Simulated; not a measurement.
# In4Se8Tl4, r2SCAN: a self-consistent calculation at fixed positions

Program: an electronic-structure code (development build), plane waves with its own PAW datasets. The cell is a slab in vacuum. It was generated, and needn't be a real material.

## Input

Lengths are in Å, energies in eV and positions fractional. Keys for the starting density, mixing and convergence are left out.

```yaml
crystal:
  lattice:
    - [6.646829, 0.0, 0.0]
    - [-3.140027, -5.809104, 0.0]
    - [0.0, 0.0, 26.54163714]
  atoms:
    - { symbol: In, position: [0.831527, 0.35233, 0.4643469] }
    - { symbol: In, position: [0.320065, 0.823181, 0.67857064] }
    - { symbol: In, position: [0.353139, 0.849747, 0.4656203] }
    - { symbol: In, position: [0.823898, 0.340123, 0.67653261] }
    - { symbol: Se, position: [0.10214, 0.583482, 0.32025153] }
    - { symbol: Se, position: [0.585569, 0.077174, 0.53813889] }
    - { symbol: Se, position: [0.932834, 0.774921, 0.46491228] }
    - { symbol: Se, position: [0.407781, 0.274982, 0.67974847] }
    - { symbol: Se, position: [0.576498, 0.08625, 0.38973513] }
    - { symbol: Se, position: [0.089512, 0.565928, 0.59831017] }
    - { symbol: Se, position: [0.268003, 0.426543, 0.46429175] }
    - { symbol: Se, position: [0.752345, 0.903343, 0.67918235] }
    - { symbol: Tl, position: [0.10176, 0.093513, 0.35473564] }
    - { symbol: Tl, position: [0.575711, 0.583724, 0.56891453] }
    - { symbol: Tl, position: [0.620109, 0.592862, 0.35443934] }
    - { symbol: Tl, position: [0.112431, 0.09311, 0.57243698] }
kpoints:
  mp_grid: { grid: [3, 3, 1], shift: [0.0, 0.0, 0.0] }
magnetization:
  spin_polarized: false
scf:
  occupations: { method: fermi_dirac }
  lower_state_search: "off"
hamiltonian:
  pseudopotentials: { kind: paw }
  xc: r2scan
efield:
  axis: 3
  dipole_correction: true
basis:
  ecutwfc: 500
```

## Result

- Free energy: -112112.6488 eV per cell, -7007.0406 eV per atom (its zero depends on the PAW datasets)
- Energy extrapolated to zero smearing: -112112.4923 eV per cell
- Valence electrons: 232
- k-points at the start of the run: 5
- Spin: not polarised

Electrons near each atom are the smooth valence density's integral over a sphere (radii in Å: In 1.40, Se 1.40, Tl 1.40). The spheres may overlap, only waves up to 11 Å⁻¹ are summed, and the values aren't ionic charges.

| Atom | Electrons |
|---|---|
| In 1 | 11.44 |
| In 2 | 11.31 |
| In 3 | 11.58 |
| In 4 | 11.34 |
| Se 5 | 14.72 |
| Se 6 | 15.10 |
| Se 7 | 15.07 |
| Se 8 | 14.93 |
| Se 9 | 15.01 |
| Se 10 | 14.97 |
| Se 11 | 15.02 |
| Se 12 | 14.93 |
| Tl 13 | 11.13 |
| Tl 14 | 11.17 |
| Tl 15 | 11.12 |
| Tl 16 | 11.16 |

Long-wave Fourier components of the smooth valence density, as its integral over the cell times exp(-iG·r), in electrons:

| h k l | d, Å | Re | Im |
|---|---|---|---|
| 0 0 1 | 26.542 | -167 | 18.3 |
| 0 0 2 | 13.271 | 37.1 | -9.63 |
| 0 0 3 | 8.847 | 41.4 | -16.8 |
| 0 0 4 | 6.635 | -22.1 | 27.8 |
| 1 0 0 | 5.847 | -3.26 | -4.61 |
| 0 1 0 | 5.809 | -3.18 | 0.84 |
| 1 0 1 | 5.710 | -3.85 | -8.60 |
| 1 0 -1 | 5.710 | 9.12 | 15.4 |
| 1 -1 0 | 5.690 | -24.3 | -0.82 |
| 0 1 1 | 5.675 | 8.32 | 8.63 |
| 0 1 -1 | 5.675 | -5.36 | -9.59 |
| 1 -1 1 | 5.564 | 16.1 | 2.10 |
| 1 -1 -1 | 5.564 | 19.9 | -0.48 |
| 1 0 2 | 5.351 | 0.80 | 4.16 |

This state isn't known to be the ground state.
